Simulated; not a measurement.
# Tb2Cd4, PBE: a self-consistent calculation at fixed positions

Program: an electronic-structure code (development build), plane waves with its own PAW datasets. The cell is a known structure type with other elements put in, at an estimated volume. It was generated, and needn't be a real material.

## Input

Lengths are in Å, energies in eV and positions fractional. Keys for the starting density, mixing and convergence are left out.

```yaml
crystal:
  lattice:
    - [-2.51975305, 4.00625065, 4.26035805]
    - [5.03950712, 0.0, 0.0]
    - [2.51975305, 4.00625065, -4.26035805]
  atoms:
    - { symbol: Tb, position: [0.78, 0.53, 0.72], spin: 6.0 }
    - { symbol: Tb, position: [0.22, 0.47, 0.28], spin: 6.0 }
    - { symbol: Cd, position: [0.21, 0.166, 0.878], spin: 0.0 }
    - { symbol: Cd, position: [0.622, 0.166, 0.29], spin: 0.0 }
    - { symbol: Cd, position: [0.79, 0.834, 0.122], spin: 0.0 }
    - { symbol: Cd, position: [0.378, 0.834, 0.71], spin: 0.0 }
kpoints:
  mp_grid: { grid: [3, 4, 3], shift: [0.0, 0.0, 0.0] }
magnetization:
  spin_polarized: true
scf:
  occupations: { method: tetrahedron }
hamiltonian:
  pseudopotentials: { kind: paw }
  xc: pbe
basis:
  ecutwfc: 420
```

## Result

- Free energy: -52906.8809 eV per cell, -8817.8135 eV per atom (its zero depends on the PAW datasets)
- Valence electrons: 118
- k-points at the start of the run: 14
- Spin: collinear
- Total spin moment of the cell: about 11.8 μB

Electrons near each atom are the smooth valence density's integral over a sphere (radii in Å: Tb 1.40, Cd 1.40). The spheres may overlap, only waves up to 11 Å⁻¹ are summed, and the values aren't ionic charges. The spin moments are the program's own, from other spheres that don't overlap.

| Atom | Electrons | Spin moment, μB |
|---|---|---|
| Tb 1 | 16.60 | 5.75 |
| Tb 2 | 16.60 | 5.75 |
| Cd 3 | 18.76 | 0.00 |
| Cd 4 | 18.76 | 0.00 |
| Cd 5 | 18.76 | 0.00 |
| Cd 6 | 18.76 | 0.00 |

Long-wave Fourier components of the smooth valence density, as the integral over the cell of the density times exp(-iG·r), in electrons:

| h k l | d, Å | Re | Im |
|---|---|---|---|
| 0 0 1 | 5.837 | 10.8 | 0.00 |
| 1 0 0 | 5.837 | -10.8 | 0.00 |
| 0 1 0 | 4.338 | 4.60 | 0.00 |
| 1 -1 -1 | 4.338 | 4.60 | 0.00 |
| 1 0 -1 | 4.260 | -5.36 | 0.00 |
| 1 0 1 | 4.006 | 26.2 | 0.00 |
| 0 1 -1 | 3.014 | 21.3 | 0.00 |
| 1 1 0 | 3.014 | -21.3 | 0.00 |
| 2 -1 -1 | 3.014 | -21.3 | 0.00 |
| 1 -1 -2 | 3.014 | 21.3 | 0.00 |
| 1 -1 1 | 2.943 | 45.0 | 0.00 |
| 0 1 2 | 2.943 | 45.0 | 0.00 |
| 1 1 1 | 2.943 | 45.0 | 0.00 |
| 2 -1 0 | 2.943 | 45.0 | 0.00 |

This state isn't known to be the ground state. An open f shell has many self-consistent states, and a run often ends in a higher one.
